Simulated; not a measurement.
# FeO3Ba, BLYP with spin-orbit coupling: a self-consistent calculation at fixed positions

Program: an electronic-structure code (development build), plane waves with its own PAW datasets. The cell is strained, with displaced atoms. It was generated, and needn't be a real material.

## Input

Lengths are in Å, energies in eV and positions fractional. Keys for the starting density, mixing and convergence are left out.

```yaml
crystal:
  lattice:
    - [3.90106, 0.085754, -0.075978]
    - [0.085754, 4.015811, -0.0593]
    - [-0.075978, -0.0593, 3.999473]
  atoms:
    - { symbol: Fe, position: [0.502847, 0.503912, 0.499399], spin: 4, spin_axis: [-0.01899, -0.01482, 0.99971] }
    - { symbol: O, position: [0.508758, 0.498738, 0.991116] }
    - { symbol: O, position: [0.996898, 0.495981, 0.495627] }
    - { symbol: O, position: [0.498323, 0.010798, 0.503782] }
    - { symbol: Ba, position: [0.993275, 0.005349, 0.987972] }
kpoints:
  mp_grid: { grid: [5, 5, 5], shift: [0.0, 0.0, 0.5] }
magnetization:
  noncollinear: true
  spin_orbit: true
scf:
  occupations: { method: fermi_dirac }
hamiltonian:
  pseudopotentials: { kind: paw_fr }
  xc: blyp
basis:
  ecutwfc: 420
```

## Result

- Free energy: -12171.9714 eV per cell, -2434.3943 eV per atom (its zero depends on the PAW datasets)
- Energy extrapolated to zero smearing: -12171.9503 eV per cell
- Valence electrons: 44
- k-points at the start of the run: 125
- Spin: spinor wavefunctions
- Total spin moment of the cell: about (-0.1, -0.1, 3.5) μB

Electrons near each atom are the smooth valence density's integral over a sphere (radii in Å: Fe 1.40, O 0.95, Ba 1.40). The spheres may overlap, only waves up to 11 Å⁻¹ are summed, and the values aren't ionic charges. The spin moments are the program's own, under a smooth weight round each atom that overlaps its neighbours', so an atom can show some of a neighbour's spin and they needn't add up to the total.

| Atom | Electrons | Spin moment (x, y, z), μB |
|---|---|---|
| Fe 1 | 16.12 | -0.05, -0.04, 2.78 |
| O 2 | 5.64 | -0.01, -0.01, 0.37 |
| O 3 | 5.65 | -0.01, -0.01, 0.42 |
| O 4 | 5.64 | -0.01, -0.01, 0.35 |
| Ba 5 | 7.46 | 0.00, 0.00, 0.02 |

Long-wave Fourier components of the smooth valence density, as the integral over the cell of the density times exp(-iG·r), in electrons:

| h k l | d, Å | Re | Im |
|---|---|---|---|
| 0 1 0 | 4.012 | -12.6 | -0.39 |
| 0 0 1 | 3.996 | -12.6 | 0.62 |
| 1 0 0 | 3.896 | -12.6 | 0.77 |
| 0 1 -1 | 2.872 | 9.69 | -0.25 |
| 1 1 0 | 2.856 | 9.67 | -0.59 |
| 1 0 -1 | 2.844 | 9.64 | 0.32 |
| 0 1 1 | 2.792 | 9.44 | 0.24 |
| 1 0 1 | 2.739 | 9.24 | -0.08 |
| 1 -1 0 | 2.737 | 9.25 | -0.29 |
| 1 1 -1 | 2.378 | 3.49 | -0.13 |
| 1 1 1 | 2.273 | 3.00 | 0.51 |
| 1 -1 -1 | 2.266 | 2.93 | -0.20 |
| 1 -1 1 | 2.251 | 2.89 | 0.40 |
| 0 2 0 | 2.006 | 18.4 | -0.69 |

This state isn't known to be the ground state.
